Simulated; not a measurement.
# SrAs2Pt4, PBE: a self-consistent calculation at fixed positions

Program: an electronic-structure code (development build), plane waves with its own PAW datasets. The cell is a known structure type with other elements put in, then strained and with its atoms displaced. It was generated, and needn't be a real material.

## Input

Lengths are in Å, energies in eV and positions fractional. Keys for the starting density, mixing and convergence are left out.

```yaml
crystal:
  lattice:
    - [2.227713, 3.720523, 0.034449]
    - [-1.980796, 3.577965, 0.033293]
    - [-0.080155, -2.360085, 7.942524]
  atoms:
    - { symbol: Sr, position: [0.963659, 0.970685, 0.002681] }
    - { symbol: As, position: [0.247393, 0.21689, 0.74729] }
    - { symbol: As, position: [0.703477, 0.812425, 0.247971] }
    - { symbol: Pt, position: [0.033272, 0.224686, 0.409505] }
    - { symbol: Pt, position: [0.871975, 0.876061, 0.567618] }
    - { symbol: Pt, position: [0.475817, 0.434556, 0.326961] }
    - { symbol: Pt, position: [0.597368, 0.50446, 0.703299] }
kpoints:
  mp_grid: { grid: [5, 5, 3], shift: [0.0, 0.0, 0.5] }
magnetization:
  spin_polarized: false
scf:
  occupations: { method: fermi_dirac }
  lower_state_search: "off"
hamiltonian:
  pseudopotentials: { kind: paw }
  xc: pbe
basis:
  ecutwfc: 420
```

## Result

- Free energy: -63346.3770 eV per cell, -9049.4824 eV per atom (its zero depends on the PAW datasets)
- Energy extrapolated to zero smearing: -63346.3171 eV per cell
- Valence electrons: 112
- k-points at the start of the run: 38
- Spin: not polarised

Electrons near each atom are the smooth valence density's integral over a sphere (radii in Å: Sr 1.40, As 1.40, Pt 1.40). The spheres may overlap, only waves up to 11 Å⁻¹ are summed, and the values aren't ionic charges.

| Atom | Electrons |
|---|---|
| Sr 1 | 8.13 |
| As 2 | 14.47 |
| As 3 | 14.74 |
| Pt 4 | 17.83 |
| Pt 5 | 17.46 |
| Pt 6 | 17.86 |
| Pt 7 | 17.42 |

Long-wave Fourier components of the smooth valence density, as its integral over the cell times exp(-iG·r), in electrons:

| h k l | d, Å | Re | Im |
|---|---|---|---|
| 0 0 1 | 7.964 | -33.1 | -1.03 |
| 0 0 2 | 3.982 | -21.6 | 4.77 |
| 1 0 0 | 3.711 | 0.75 | 12.9 |
| 1 1 -1 | 3.591 | -6.87 | -0.19 |
| 1 0 -1 | 3.569 | -12.2 | -7.00 |
| 0 1 0 | 3.504 | -1.07 | -7.67 |
| 1 1 0 | 3.502 | 2.89 | 0.09 |
| 0 1 -1 | 3.383 | -1.70 | 6.99 |
| 1 0 1 | 3.190 | 3.90 | -3.80 |
| 1 1 -2 | 3.085 | 1.34 | 5.15 |
| 0 1 1 | 3.056 | 9.90 | 4.07 |
| 1 0 -2 | 2.938 | 17.1 | 1.38 |
| 1 1 1 | 2.923 | 2.22 | 0.84 |
| 0 1 -2 | 2.831 | -0.25 | 10.4 |

This state isn't known to be the ground state.
